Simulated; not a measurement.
# YbKSe2, a composed functional: a self-consistent calculation at fixed positions

Program: an electronic-structure code (development build), plane waves with its own PAW datasets. The cell is a known structure type with other elements put in, at an estimated volume. It was generated, and needn't be a real material.

## Input

Lengths are in Å, energies in eV and positions fractional. Keys for the starting density, mixing and convergence are left out.

```yaml
crystal:
  lattice:
    - [4.117857, 0.0, 0.0]
    - [-2.058928, 3.566171, 0.0]
    - [0.0, -2.377444, 7.469268]
  atoms:
    - { symbol: Yb, position: [0.5, 0.0, 0.5] }
    - { symbol: K, position: [0.0, 0.0, 0.0] }
    - { symbol: Se, position: [0.23444, 0.46888, 0.70332] }
    - { symbol: Se, position: [0.76556, 0.53112, 0.29668] }
kpoints:
  mp_grid: { grid: [3, 3, 1], shift: [0, 0, 0] }
magnetization:
  spin_polarized: false
scf:
  occupations: { method: cold, width: 0.0389 }
hamiltonian:
  pseudopotentials: { kind: paw }
  xc: { exchange: pbe, correlation: pbe, exx: { coeff: 0.061 } }
basis:
  ecutwfc: 420
```

## Result

The hybrid ran on the mesh above. Its free energy and density were then corrected to a 5×5×3 mesh, by adding the change that a PBE run showed between the two meshes.

- Free energy: -26276.8526 eV per cell, -6569.2131 eV per atom (its zero depends on the PAW datasets)
- Valence electrons: 65
- k-points at the start of the run: 4
- Spin: not polarised

Electrons near each atom are the smooth valence density's integral over a sphere (radii in Å: Yb 1.40, K 1.40, Se 1.40). The spheres may overlap, only waves up to 11 Å⁻¹ are summed, and the values aren't ionic charges.

| Atom | Electrons |
|---|---|
| Yb 1 | 22.01 |
| K 2 | 7.89 |
| Se 3 | 15.11 |
| Se 4 | 15.11 |

Long-wave Fourier components of the smooth valence density, as its integral over the cell times exp(-iG·r), in electrons:

| h k l | d, Å | Re | Im |
|---|---|---|---|
| 0 0 1 | 7.469 | -22.9 | 0.00 |
| 0 0 2 | 3.735 | 3.59 | 0.00 |
| 0 1 -1 | 3.522 | -9.72 | 0.00 |
| 1 0 0 | 3.522 | -9.72 | 0.00 |
| 1 -1 0 | 3.522 | -9.72 | 0.00 |
| 0 1 0 | 3.398 | -0.02 | 0.00 |
| 1 0 1 | 3.008 | 41.8 | 0.00 |
| 0 1 -2 | 3.008 | 41.7 | 0.00 |
| 1 -1 -1 | 3.008 | 41.8 | 0.00 |
| 0 1 1 | 2.791 | -1.21 | 0.00 |
| 1 0 -2 | 2.791 | -1.22 | 0.00 |
| 1 -1 2 | 2.791 | -1.22 | 0.00 |
| 0 0 3 | 2.490 | 4.24 | 0.00 |
| 0 1 -3 | 2.382 | -21.7 | 0.00 |

This state isn't known to be the ground state.
